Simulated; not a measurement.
# Tl2F6FeMo, a composed functional: a self-consistent calculation at fixed positions

Program: an electronic-structure code (development build), plane waves with its own PAW datasets. The cell is a slab in vacuum. It was generated, and needn't be a real material.

## Input

Lengths are in Å, energies in eV and positions fractional. Keys for the starting density, mixing and convergence are left out.

```yaml
crystal:
  lattice:
    - [5.868462, 0.0, 0.0]
    - [2.99249, 5.131186, 0.0]
    - [0.0, 0.0, 17.150219]
  atoms:
    - { symbol: Tl, position: [0.536726, 0.530263, 0.241797], spin: 0.0 }
    - { symbol: Tl, position: [0.874093, 0.871617, 0.107301], spin: 0.0 }
    - { symbol: F, position: [0.042674, 0.514248, 0.238707], spin: 0.0 }
    - { symbol: F, position: [0.522318, 0.038166, 0.238241], spin: 0.0 }
    - { symbol: F, position: [0.366503, 0.882562, 0.105049], spin: 0.0 }
    - { symbol: F, position: [0.88686, 0.364988, 0.110137], spin: 0.0 }
    - { symbol: F, position: [0.369036, 0.360199, 0.107102], spin: 0.0 }
    - { symbol: F, position: [0.051238, 0.047153, 0.23752], spin: 0.0 }
    - { symbol: Fe, position: [0.535683, 0.549738, 0.034365], spin: 4.0 }
    - { symbol: Mo, position: [0.204957, 0.19936, 0.173319], spin: 2.0 }
kpoints:
  mp_grid: { grid: [4, 4, 1], shift: [0.0, 0.0, 0.0] }
magnetization:
  spin_polarized: true
scf:
  occupations: { method: fermi_dirac }
hamiltonian:
  pseudopotentials: { kind: paw }
  xc:
    exchange: { pbe: { weight: 1.0, kappa: 1.241, mu: 0.1519 } }
    correlation: lyp
basis:
  ecutwfc: 420
```

## Result

- Free energy: -36828.6050 eV per cell, -3682.8605 eV per atom (its zero depends on the PAW datasets)
- Energy extrapolated to zero smearing: -36828.5067 eV per cell
- Valence electrons: 98
- k-points at the start of the run: 10
- Spin: collinear
- Total spin moment of the cell: about 1.9 μB

Electrons near each atom are the smooth valence density's integral over a sphere (radii in Å: Tl 1.40, F 0.96, Fe 1.40, Mo 1.40). The spheres may overlap, only waves up to 11 Å⁻¹ are summed, and the values aren't ionic charges. The spin moments are the program's own, from other spheres that don't overlap.

| Atom | Electrons | Spin moment, μB |
|---|---|---|
| Tl 1 | 11.10 | 0.00 |
| Tl 2 | 11.12 | 0.03 |
| F 3 | 6.70 | -0.05 |
| F 4 | 6.71 | -0.05 |
| F 5 | 6.74 | 0.01 |
| F 6 | 6.75 | -0.01 |
| F 7 | 6.72 | 0.00 |
| F 8 | 6.72 | -0.06 |
| Fe 9 | 14.95 | 3.11 |
| Mo 10 | 13.31 | -1.24 |

Long-wave Fourier components of the smooth valence density, as its integral over the cell times exp(-iG·r), in electrons:

| h k l | d, Å | Re | Im |
|---|---|---|---|
| 0 0 1 | 17.150 | 50.1 | -69.9 |
| 0 0 2 | 8.575 | -18.4 | -52.3 |
| 0 0 3 | 5.717 | -19.1 | -4.53 |
| 0 1 0 | 5.131 | -10.3 | -5.26 |
| 1 1 0 | 5.119 | 4.07 | -12.9 |
| 1 0 0 | 5.069 | -11.0 | -6.12 |
| 0 1 1 | 4.916 | -16.8 | 2.22 |
| 0 1 -1 | 4.916 | -0.56 | -0.85 |
| 1 1 1 | 4.905 | -1.21 | -3.32 |
| 1 1 -1 | 4.905 | 14.4 | -11.0 |
| 1 0 1 | 4.861 | -17.2 | 1.07 |
| 1 0 -1 | 4.861 | -1.60 | -2.33 |
| 0 1 2 | 4.403 | -14.3 | 10.6 |
| 0 1 -2 | 4.403 | -4.03 | 10.8 |

This state isn't known to be the ground state.
